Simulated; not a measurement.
# O6CaSr2Mo, r2SCAN: a self-consistent calculation at fixed positions

Program: an electronic-structure code (development build), plane waves with its own PAW datasets. The cell is a known structure type with other elements put in, at an estimated volume. It was generated, and needn't be a real material.

## Input

Lengths are in Å, energies in eV and positions fractional. Keys for the starting density, mixing and convergence are left out.

```yaml
crystal:
  lattice:
    - [0.0, 5.740186, 0.0]
    - [5.740186, 0.0, 0.0]
    - [2.870093, 2.870093, -4.06411]
  atoms:
    - { symbol: O, position: [0.275, 0.211, 0.0] }
    - { symbol: O, position: [0.211, 0.725, 0.0] }
    - { symbol: O, position: [0.725, 0.789, 0.0] }
    - { symbol: O, position: [0.789, 0.275, 0.0] }
    - { symbol: Ca, position: [0.5, 0.5, 0.0] }
    - { symbol: Sr, position: [0.75, 0.25, 0.5] }
    - { symbol: Sr, position: [0.25, 0.75, 0.5] }
    - { symbol: Mo, position: [0.0, 0.0, 0.0] }
    - { symbol: O, position: [0.223, 0.223, 0.554] }
    - { symbol: O, position: [0.777, 0.777, 0.446] }
kpoints:
  mp_grid: { grid: [4, 4, 5], shift: [0.5, 0.5, 0.5] }
magnetization:
  spin_polarized: false
scf:
  occupations: { method: fermi_dirac, width: 0.0351 }
  lower_state_search: "off"
hamiltonian:
  pseudopotentials: { kind: paw }
  xc: r2scan
basis:
  ecutwfc: 500
```

## Result

- Free energy: -17323.5910 eV per cell, -1732.3591 eV per atom (its zero depends on the PAW datasets)
- Energy extrapolated to zero smearing: -17323.5910 eV per cell
- Valence electrons: 80
- k-points at the start of the run: 40
- Spin: not polarised

Electrons near each atom are the smooth valence density's integral over a sphere (radii in Å: O 0.95, Ca 1.40, Sr 1.40, Mo 1.40). The spheres may overlap, only waves up to 11 Å⁻¹ are summed, and the values aren't ionic charges.

| Atom | Electrons |
|---|---|
| O 1 | 5.75 |
| O 2 | 5.75 |
| O 3 | 5.75 |
| O 4 | 5.75 |
| Ca 5 | 9.22 |
| Sr 6 | 7.98 |
| Sr 7 | 7.98 |
| Mo 8 | 13.78 |
| O 9 | 5.81 |
| O 10 | 5.81 |

Long-wave Fourier components of the smooth valence density, as the integral over the cell of the density times exp(-iG·r), in electrons:

| h k l | d, Å | Re | Im |
|---|---|---|---|
| 0 1 0 | 4.689 | 5.51 | 0.00 |
| 0 1 1 | 4.689 | 5.51 | 0.00 |
| 1 0 0 | 4.689 | 5.51 | 0.00 |
| 1 0 1 | 4.689 | 5.51 | 0.00 |
| 0 0 1 | 4.064 | 15.5 | 0.00 |
| 1 1 1 | 4.059 | 13.8 | 0.00 |
| 1 -1 0 | 4.059 | 13.8 | 0.00 |
| 1 1 0 | 2.872 | 12.4 | 0.00 |
| 1 1 2 | 2.872 | 12.4 | 0.00 |
| 1 -1 1 | 2.872 | 12.4 | 0.00 |
| 1 -1 -1 | 2.872 | 12.4 | 0.00 |
| 0 2 1 | 2.870 | 14.0 | 0.00 |
| 2 0 1 | 2.870 | 14.0 | 0.00 |
| 0 1 2 | 2.450 | -1.99 | 0.00 |

This state isn't known to be the ground state.
